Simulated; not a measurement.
# HoIr3, r2SCAN: a self-consistent calculation at fixed positions

Program: an electronic-structure code (development build), plane waves with its own PAW datasets. The cell is a known structure type with other elements put in, then strained and with its atoms displaced. It was generated, and needn't be a real material.

## Input

Lengths are in Å, energies in eV and positions fractional. Keys for the starting density, mixing and convergence are left out.

```yaml
crystal:
  lattice:
    - [4.003733, 0.011182, 0.037397]
    - [0.011182, 4.030896, 0.018923]
    - [0.037397, 0.018923, 4.02882]
  atoms:
    - { symbol: Ho, position: [0.008397, 0.005665, 0.986984] }
    - { symbol: Ir, position: [0.997425, 0.526283, 0.505328] }
    - { symbol: Ir, position: [0.496061, 0.005527, 0.507123] }
    - { symbol: Ir, position: [0.519596, 0.501781, 0.984559] }
kpoints:
  mp_grid: { grid: [5, 5, 5], shift: [0.5, 0.0, 0.5] }
magnetization:
  spin_polarized: false
scf:
  occupations: { method: fermi_dirac }
  lower_state_search: standard
hamiltonian:
  pseudopotentials: { kind: paw }
  xc: r2scan
basis:
  ecutwfc: 500
```

## Result

- Free energy: -47175.6635 eV per cell, -11793.9159 eV per atom (its zero depends on the PAW datasets)
- Energy extrapolated to zero smearing: -47175.5038 eV per cell
- Valence electrons: 72
- k-points at the start of the run: 63
- Spin: not polarised

Electrons near each atom are the smooth valence density's integral over a sphere (radii in Å: Ho 1.40, Ir 1.40). The spheres may overlap, only waves up to 11 Å⁻¹ are summed, and the values aren't ionic charges.

| Atom | Electrons |
|---|---|
| Ho 1 | 19.33 |
| Ir 2 | 16.05 |
| Ir 3 | 16.05 |
| Ir 4 | 16.04 |

Long-wave Fourier components of the smooth valence density, as its integral over the cell times exp(-iG·r), in electrons:

| h k l | d, Å | Re | Im |
|---|---|---|---|
| 0 1 0 | 4.031 | 3.74 | 1.20 |
| 0 0 1 | 4.028 | 3.49 | 3.52 |
| 1 0 0 | 4.003 | 3.65 | 0.58 |
| 1 0 1 | 2.866 | 3.56 | 0.61 |
| 0 1 1 | 2.863 | 3.43 | -1.33 |
| 1 1 0 | 2.848 | 3.53 | -0.92 |
| 0 1 -1 | 2.836 | 3.45 | -1.85 |
| 1 -1 0 | 2.833 | 3.68 | -3.55 |
| 1 0 -1 | 2.813 | 3.67 | 0.49 |
| 1 1 1 | 2.348 | 33.0 | -2.09 |
| 1 -1 1 | 2.324 | 32.6 | 1.78 |
| 1 -1 -1 | 2.310 | 32.0 | -0.28 |
| 1 1 -1 | 2.304 | 31.9 | -4.06 |
| 0 2 0 | 2.015 | 26.3 | -3.05 |

This state isn't known to be the ground state.
